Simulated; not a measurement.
# HfPd, r2SCAN: a self-consistent calculation at fixed positions

Program: an electronic-structure code (development build), plane waves with its own PAW datasets. The cell is a known structure type with other elements put in, at an estimated volume. It was generated, and needn't be a real material.

## Input

Lengths are in Å, energies in eV and positions fractional. Keys for the starting density, mixing and convergence are left out.

```yaml
crystal:
  lattice:
    - [3.204466, 0.0, 0.0]
    - [0.0, 3.204466, 0.0]
    - [0.0, 0.0, 3.204466]
  atoms:
    - { symbol: Hf, position: [0.0, 0.0, 0.0] }
    - { symbol: Pd, position: [0.5, 0.5, 0.5] }
kpoints:
  mp_grid: { grid: [6, 6, 6], shift: [0.5, 0.5, 0.5] }
magnetization:
  spin_polarized: false
scf:
  occupations: { method: fermi_dirac }
  lower_state_search: "off"
hamiltonian:
  pseudopotentials: { kind: paw }
  xc: r2scan
basis:
  ecutwfc: 500
```

## Result

- Free energy: -22719.8930 eV per cell, -11359.9465 eV per atom (its zero depends on the PAW datasets)
- Energy extrapolated to zero smearing: -22719.8741 eV per cell
- Valence electrons: 44
- k-points at the start of the run: 10
- Spin: not polarised

Electrons near each atom are the smooth valence density's integral over a sphere (radii in Å: Hf 1.40, Pd 1.40). The spheres may overlap, only waves up to 11 Å⁻¹ are summed, and the values aren't ionic charges.

| Atom | Electrons |
|---|---|
| Hf 1 | 24.12 |
| Pd 2 | 17.70 |

Long-wave Fourier components of the smooth valence density, as the integral over the cell of the density times exp(-iG·r), in electrons:

| h k l | d, Å | Re | Im |
|---|---|---|---|
| 0 0 1 | 3.204 | 5.84 | 0.00 |
| 0 1 0 | 3.204 | 5.84 | 0.00 |
| 1 0 0 | 3.204 | 5.84 | 0.00 |
| 0 1 1 | 2.266 | 22.6 | 0.00 |
| 0 1 -1 | 2.266 | 22.6 | 0.00 |
| 1 0 1 | 2.266 | 22.6 | 0.00 |
| 1 0 -1 | 2.266 | 22.6 | 0.00 |
| 1 1 0 | 2.266 | 22.6 | 0.00 |
| 1 -1 0 | 2.266 | 22.6 | 0.00 |
| 1 1 1 | 1.850 | 4.64 | 0.00 |
| 1 1 -1 | 1.850 | 4.64 | 0.00 |
| 1 -1 1 | 1.850 | 4.64 | 0.00 |
| 1 -1 -1 | 1.850 | 4.64 | 0.00 |
| 0 0 2 | 1.602 | 13.7 | 0.00 |

This state isn't known to be the ground state.
